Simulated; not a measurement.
# Ga4Ni2Y2, PBE: a self-consistent calculation at fixed positions

Program: an electronic-structure code (development build), plane waves with its own PAW datasets. The cell is strained, with displaced atoms. It was generated, and needn't be a real material.

## Input

Lengths are in Å, energies in eV and positions fractional. Keys for the starting density, mixing and convergence are left out.

```yaml
crystal:
  lattice:
    - [4.111723, -0.032173, 0.02189]
    - [2.094996, -4.994377, 0.020104]
    - [-0.035079, 0.012066, -6.767403]
  atoms:
    - { symbol: Ga, position: [0.332779, 0.27853, 0.927337] }
    - { symbol: Ga, position: [0.643508, 0.725651, 0.4461] }
    - { symbol: Ga, position: [0.637818, 0.686554, 0.073483] }
    - { symbol: Ga, position: [0.35926, 0.26852, 0.557374] }
    - { symbol: Ni, position: [0.765011, 0.407428, 0.77068] }
    - { symbol: Ni, position: [0.182052, 0.598347, 0.270845] }
    - { symbol: "Y", position: [0.101467, 0.845593, 0.761173] }
    - { symbol: "Y", position: [0.927291, 0.13368, 0.244028] }
kpoints:
  mp_grid: { grid: [5, 4, 3], shift: [0.0, 0.0, 0.0] }
magnetization:
  spin_polarized: false
scf:
  occupations: { method: fermi_dirac }
  lower_state_search: "off"
hamiltonian:
  pseudopotentials: { kind: paw }
  xc: pbe
basis:
  ecutwfc: 420
```

## Result

- Free energy: -34513.6732 eV per cell, -4314.2091 eV per atom (its zero depends on the PAW datasets)
- Energy extrapolated to zero smearing: -34513.6098 eV per cell
- Valence electrons: 110
- k-points at the start of the run: 31
- Spin: not polarised

Electrons near each atom are the smooth valence density's integral over a sphere (radii in Å: Ga 1.40, Ni 1.38, Y 1.40). The spheres may overlap, only waves up to 11 Å⁻¹ are summed, and the values aren't ionic charges.

| Atom | Electrons |
|---|---|
| Ga 1 | 12.28 |
| Ga 2 | 12.25 |
| Ga 3 | 12.30 |
| Ga 4 | 12.23 |
| Ni 5 | 17.83 |
| Ni 6 | 17.83 |
| Y 7 | 8.94 |
| Y 8 | 8.97 |

Long-wave Fourier components of the smooth valence density, as its integral over the cell times exp(-iG·r), in electrons:

| h k l | d, Å | Re | Im |
|---|---|---|---|
| 0 0 1 | 6.767 | -0.06 | 0.18 |
| 0 1 0 | 4.978 | -26.1 | 0.39 |
| 0 1 -1 | 4.016 | -24.3 | -2.74 |
| 0 1 1 | 4.003 | 19.8 | -2.65 |
| 1 1 0 | 3.821 | -4.06 | -1.55 |
| 1 0 0 | 3.779 | -5.54 | -0.74 |
| 0 0 2 | 3.384 | -13.1 | 7.47 |
| 1 1 -1 | 3.343 | -8.06 | -8.00 |
| 1 1 1 | 3.312 | 14.1 | -2.83 |
| 1 0 -1 | 3.311 | 10.3 | 6.94 |
| 1 0 1 | 3.288 | -7.61 | -2.30 |
| 0 1 -2 | 2.803 | 9.15 | 3.24 |
| 0 1 2 | 2.794 | 11.5 | -5.10 |
| 1 2 0 | 2.602 | 10.8 | 2.61 |

This state isn't known to be the ground state.
